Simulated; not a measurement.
# Zn2Se2, r2SCAN: a self-consistent calculation at fixed positions

Program: an electronic-structure code (development build), plane waves with its own PAW datasets. The cell is strained, with displaced atoms. It was generated, and needn't be a real material.

## Input

Lengths are in Å, energies in eV and positions fractional. Keys for the starting density, mixing and convergence are left out.

```yaml
crystal:
  lattice:
    - [-2.680993, 0.024547, 2.736062]
    - [2.795517, 0.026955, 2.850586]
    - [0.002408, 5.73816, 0.051502]
  atoms:
    - { symbol: Zn, position: [0.047119, 0.030675, 0.003709] }
    - { symbol: Zn, position: [0.529538, 0.456264, 0.523268] }
    - { symbol: Se, position: [0.04417, 0.540358, 0.25003] }
    - { symbol: Se, position: [0.505393, 0.93792, 0.750108] }
kpoints:
  mp_grid: { grid: [5, 5, 3], shift: [0.0, 0.0, 0.5] }
magnetization:
  spin_polarized: false
scf:
  occupations: { method: fermi_dirac, width: 0.0813 }
  lower_state_search: "off"
hamiltonian:
  pseudopotentials: { kind: paw }
  xc: r2scan
basis:
  ecutwfc: 500
```

## Result

- Free energy: -17610.6114 eV per cell, -4402.6529 eV per atom (its zero depends on the PAW datasets)
- Energy extrapolated to zero smearing: -17610.6114 eV per cell
- Valence electrons: 56
- k-points at the start of the run: 38
- Spin: not polarised

Electrons near each atom are the smooth valence density's integral over a sphere (radii in Å: Zn 1.40, Se 1.40). The spheres may overlap, only waves up to 11 Å⁻¹ are summed, and the values aren't ionic charges.

| Atom | Electrons |
|---|---|
| Zn 1 | 11.39 |
| Zn 2 | 11.37 |
| Se 3 | 15.20 |
| Se 4 | 15.29 |

Long-wave Fourier components of the smooth valence density, as its integral over the cell times exp(-iG·r), in electrons:

| h k l | d, Å | Re | Im |
|---|---|---|---|
| 0 0 1 | 5.737 | 0.12 | 1.27 |
| 0 1 0 | 3.991 | -0.36 | 3.61 |
| 1 0 0 | 3.830 | -0.72 | -4.02 |
| 0 1 1 | 3.297 | 15.9 | 21.2 |
| 0 1 -1 | 3.256 | 18.2 | -19.7 |
| 1 0 1 | 3.204 | 13.0 | -27.9 |
| 1 0 -1 | 3.167 | 20.4 | 19.5 |
| 0 0 2 | 2.869 | -5.13 | -2.72 |
| 1 1 0 | 2.791 | -3.50 | -1.45 |
| 1 -1 0 | 2.736 | -4.43 | 0.06 |
| 1 1 1 | 2.528 | 7.24 | -4.02 |
| 1 1 -1 | 2.492 | -8.73 | -4.43 |
| 1 -1 -1 | 2.470 | 3.97 | 0.87 |
| 1 -1 1 | 2.470 | -2.36 | 4.13 |

This state isn't known to be the ground state.
